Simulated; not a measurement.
# I2Li2O3H8, a composed functional: a self-consistent calculation at fixed positions

Program: an electronic-structure code (development build), plane waves with its own PAW datasets. The cell is a crystal's, with a point defect. It was generated, and needn't be a real material.

## Input

Lengths are in Å, energies in eV and positions fractional. Keys for the starting density, mixing and convergence are left out.

```yaml
crystal:
  lattice:
    - [5.381159, 0.038603, 0.010718]
    - [2.680089, 6.288242, 0.033968]
    - [1.142912, 3.110713, 6.158216]
  atoms:
    - { symbol: I, position: [0.244502, 0.149878, 0.215532] }
    - { symbol: I, position: [0.742258, 0.868829, 0.774916] }
    - { symbol: Li, position: [0.303411, 0.40975, 0.477517] }
    - { symbol: Li, position: [0.703154, 0.598285, 0.525862] }
    - { symbol: O, position: [0.980722, 0.705295, 0.309738] }
    - { symbol: O, position: [0.010917, 0.294068, 0.691844] }
    - { symbol: O, position: [0.405406, 0.512886, 0.694332] }
    - { symbol: H, position: [0.984074, 0.718916, 0.165484] }
    - { symbol: H, position: [0.022008, 0.287457, 0.83057] }
    - { symbol: H, position: [0.070414, 0.812378, 0.28465] }
    - { symbol: H, position: [0.926299, 0.184897, 0.716102] }
    - { symbol: H, position: [0.560231, 0.633003, 0.174377] }
    - { symbol: H, position: [0.431425, 0.373962, 0.826287] }
    - { symbol: H, position: [0.733818, 0.351566, 0.265496] }
    - { symbol: H, position: [0.281426, 0.629231, 0.735969] }
kpoints:
  mp_grid: { grid: [4, 3, 3], shift: [0.0, 0.5, 0.5] }
magnetization:
  spin_polarized: false
scf:
  occupations: { method: fermi_dirac, width: 0.0357 }
  lower_state_search: "off"
hamiltonian:
  pseudopotentials: { kind: paw }
  xc: { exchange: r2scan, correlation: pbe }
basis:
  ecutwfc: 500
```

## Result

- Free energy: -17303.5478 eV per cell, -1153.5699 eV per atom (its zero depends on the PAW datasets)
- Energy extrapolated to zero smearing: -17303.5478 eV per cell
- Valence electrons: 66
- k-points at the start of the run: 19
- Spin: not polarised

Electrons near each atom are the smooth valence density's integral over a sphere (radii in Å: I 1.40, Li 1.40, O 0.95, H 0.66). The spheres may overlap, only waves up to 11 Å⁻¹ are summed, and the values aren't ionic charges.

| Atom | Electrons |
|---|---|
| I 1 | 15.10 |
| I 2 | 15.12 |
| Li 3 | 2.81 |
| Li 4 | 3.13 |
| O 5 | 6.07 |
| O 6 | 6.08 |
| O 7 | 6.12 |
| H 8 | 1.05 |
| H 9 | 1.07 |
| H 10 | 1.06 |
| H 11 | 1.08 |
| H 12 | 0.47 |
| H 13 | 1.14 |
| H 14 | 0.44 |
| H 15 | 1.10 |

Long-wave Fourier components of the smooth valence density, as its integral over the cell times exp(-iG·r), in electrons:

| h k l | d, Å | Re | Im |
|---|---|---|---|
| 0 0 1 | 6.142 | -4.38 | 5.39 |
| 0 1 0 | 5.585 | 3.79 | -0.54 |
| 0 1 1 | 5.582 | -0.63 | -4.86 |
| 1 0 0 | 4.933 | 5.79 | -2.57 |
| 1 1 0 | 4.639 | -19.1 | 2.78 |
| 1 1 1 | 4.550 | -12.2 | 3.09 |
| 1 0 -1 | 3.899 | 18.4 | 4.95 |
| 1 0 1 | 3.796 | -20.6 | -4.65 |
| 0 1 -1 | 3.429 | 15.2 | 2.52 |
| 0 1 2 | 3.427 | -20.1 | 3.10 |
| 1 2 1 | 3.309 | -1.16 | -3.06 |
| 1 1 -1 | 3.200 | 4.20 | -5.22 |
| 1 -1 -1 | 3.194 | 26.8 | -3.12 |
| 1 -1 0 | 3.165 | 21.4 | 4.59 |

This state isn't known to be the ground state.
